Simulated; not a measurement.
# Cd8As12Br4, a composed functional: a self-consistent calculation at fixed positions

Program: an electronic-structure code (development build), plane waves with its own PAW datasets. The cell is a slab in vacuum. It was generated, and needn't be a real material.

## Input

Lengths are in Å, energies in eV and positions fractional. Keys for the starting density, mixing and convergence are left out.

```yaml
crystal:
  lattice:
    - [9.540826, 0.0, 0.0]
    - [-1.323471, 6.153426, 0.0]
    - [0.0, 0.0, 17.744275]
  atoms:
    - { symbol: Cd, position: [0.360444, 0.785909, 0.286427] }
    - { symbol: Cd, position: [0.665786, 0.742358, 0.578461] }
    - { symbol: Cd, position: [0.551055, 0.154833, 0.042372] }
    - { symbol: Cd, position: [0.93588, 0.105065, 0.321426] }
    - { symbol: Cd, position: [0.244814, 0.389331, 0.101229] }
    - { symbol: Cd, position: [0.558799, 0.256785, 0.403577] }
    - { symbol: Cd, position: [0.751018, 0.623575, 0.168898] }
    - { symbol: Cd, position: [0.150141, 0.546646, 0.4831] }
    - { symbol: As, position: [0.55736, 0.082197, 0.198349] }
    - { symbol: As, position: [0.930475, 0.008342, 0.499609] }
    - { symbol: As, position: [0.861557, 0.207602, 0.024934] }
    - { symbol: As, position: [0.183343, 0.120702, 0.322761] }
    - { symbol: As, position: [0.324781, 0.398608, 0.234244] }
    - { symbol: As, position: [0.660823, 0.332786, 0.535647] }
    - { symbol: As, position: [0.740315, 0.976594, 0.219385] }
    - { symbol: As, position: [0.177568, 0.988001, 0.511897] }
    - { symbol: As, position: [0.925712, 0.302053, 0.143226] }
    - { symbol: As, position: [0.283831, 0.280486, 0.449161] }
    - { symbol: As, position: [0.544989, 0.391824, 0.257869] }
    - { symbol: As, position: [0.896978, 0.301194, 0.572121] }
    - { symbol: Br, position: [0.153946, 0.855271, 0.103121] }
    - { symbol: Br, position: [0.493002, 0.838405, 0.418445] }
    - { symbol: Br, position: [0.58659, 0.596555, 0.048214] }
    - { symbol: Br, position: [0.963772, 0.549444, 0.348218] }
kpoints:
  mp_grid: { grid: [2, 3, 1], shift: [0.0, 0.5, 0.0] }
magnetization:
  spin_polarized: false
scf:
  occupations: { method: fermi_dirac }
  lower_state_search: "off"
hamiltonian:
  pseudopotentials: { kind: paw }
  xc: { exchange: r2scan, correlation: pbesol }
basis:
  ecutwfc: 500
```

## Result

- Free energy: -135852.1771 eV per cell, -5660.5074 eV per atom (its zero depends on the PAW datasets)
- Energy extrapolated to zero smearing: -135852.0501 eV per cell
- Valence electrons: 368
- k-points at the start of the run: 4
- Spin: not polarised

Electrons near each atom are the smooth valence density's integral over a sphere (radii in Å: Cd 1.40, As 1.40, Br 1.40). The spheres may overlap, only waves up to 11 Å⁻¹ are summed, and the values aren't ionic charges.

| Atom | Electrons |
|---|---|
| Cd 1 | 18.65 |
| Cd 2 | 18.53 |
| Cd 3 | 18.56 |
| Cd 4 | 18.78 |
| Cd 5 | 18.53 |
| Cd 6 | 18.74 |
| Cd 7 | 18.75 |
| Cd 8 | 18.70 |
| As 9 | 14.69 |
| As 10 | 14.09 |
| As 11 | 13.94 |
| As 12 | 14.12 |
| As 13 | 14.46 |
| As 14 | 14.04 |
| As 15 | 14.61 |
| As 16 | 14.25 |
| As 17 | 14.06 |
| As 18 | 14.36 |
| As 19 | 14.55 |
| As 20 | 14.05 |
| Br 21 | 6.02 |
| Br 22 | 6.17 |
| Br 23 | 6.12 |
| Br 24 | 6.09 |

Long-wave Fourier components of the smooth valence density, as the integral over the cell of the density times exp(-iG·r), in electrons:

| h k l | d, Å | Re | Im |
|---|---|---|---|
| 0 0 1 | 17.744 | -65.4 | -169 |
| 1 0 0 | 9.328 | -16.4 | 20.8 |
| 0 0 2 | 8.872 | 37.3 | -46.2 |
| 1 0 1 | 8.256 | -30.7 | 40.7 |
| 1 0 -1 | 8.256 | -7.00 | -6.48 |
| 1 0 2 | 6.428 | 73.9 | 1.78 |
| 1 0 -2 | 6.428 | -24.2 | 1.92 |
| 0 1 0 | 6.153 | 5.48 | -80.8 |
| 0 0 3 | 5.915 | -44.8 | 15.7 |
| 0 1 1 | 5.814 | -48.4 | -10.9 |
| 0 1 -1 | 5.814 | 30.7 | 1.67 |
| 1 -1 0 | 5.719 | 9.00 | 23.0 |
| 1 -1 1 | 5.443 | -8.58 | -0.54 |
| 1 -1 -1 | 5.443 | -30.8 | 18.1 |

This state isn't known to be the ground state.
